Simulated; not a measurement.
# TiN2Be2, PBE with spin-orbit coupling: a self-consistent calculation at fixed positions

Program: an electronic-structure code (development build), plane waves with its own PAW datasets. The cell is a known structure type with other elements put in, at an estimated volume. It was generated, and needn't be a real material.

## Input

Lengths are in Å, energies in eV and positions fractional. Keys for the starting density, mixing and convergence are left out.

```yaml
crystal:
  lattice:
    - [1.45808281, 2.52546915, 0.0]
    - [-1.45808281, 2.52546915, 0.0]
    - [0.0, 0.0, 5.02062529]
  atoms:
    - { symbol: Ti, position: [0.0, 0.0, 0.0], spin: 1, spin_axis: [0.0, 0.0, 1.0] }
    - { symbol: "N", position: [0.33333, 0.33334, 0.2759] }
    - { symbol: "N", position: [0.66667, 0.66666, 0.7241] }
    - { symbol: Be, position: [0.33333, 0.33334, 0.622] }
    - { symbol: Be, position: [0.66667, 0.66666, 0.378] }
kpoints:
  mp_grid: { grid: [7, 7, 4], shift: [0.0, 0.0, 0.0] }
magnetization:
  noncollinear: true
  spin_orbit: true
scf:
  occupations: { method: fermi_dirac, width: 0.0746 }
hamiltonian:
  pseudopotentials: { kind: paw_fr }
  xc: pbe
basis:
  ecutwfc: 420
```

## Result

- Free energy: -3458.3715 eV per cell, -691.6743 eV per atom (its zero depends on the PAW datasets)
- Energy extrapolated to zero smearing: -3458.3595 eV per cell
- Valence electrons: 26
- k-points at the start of the run: 28
- Spin: spinor wavefunctions, with every site's spin moment under 0.01 μB

Electrons near each atom are the smooth valence density's integral over a sphere (radii in Å: Ti 1.40, N 1.02, Be 1.31). The spheres may overlap, only waves up to 11 Å⁻¹ are summed, and the values aren't ionic charges.

| Atom | Electrons |
|---|---|
| Ti 1 | 11.63 |
| N 2 | 5.19 |
| N 3 | 5.19 |
| Be 4 | 3.85 |
| Be 5 | 3.85 |

Long-wave Fourier components of the smooth valence density, as its integral over the cell times exp(-iG·r), in electrons:

| h k l | d, Å | Re | Im |
|---|---|---|---|
| 0 0 1 | 5.021 | 6.55 | 0.00 |
| 0 1 0 | 2.526 | 2.99 | 0.00 |
| 1 0 0 | 2.526 | 2.99 | 0.00 |
| 1 1 0 | 2.526 | 2.99 | 0.00 |
| 0 0 2 | 2.510 | 0.77 | 0.00 |
| 0 1 1 | 2.256 | 2.13 | 0.00 |
| 0 1 -1 | 2.256 | 10.3 | 0.00 |
| 1 0 1 | 2.256 | 2.13 | 0.00 |
| 1 0 -1 | 2.256 | 10.3 | 0.00 |
| 1 1 1 | 2.256 | 10.3 | 0.00 |
| 1 1 -1 | 2.256 | 2.13 | 0.00 |
| 0 1 2 | 1.780 | 6.59 | 0.00 |
| 0 1 -2 | 1.780 | 4.69 | 0.00 |
| 1 0 2 | 1.780 | 6.59 | 0.00 |

This state isn't known to be the ground state.
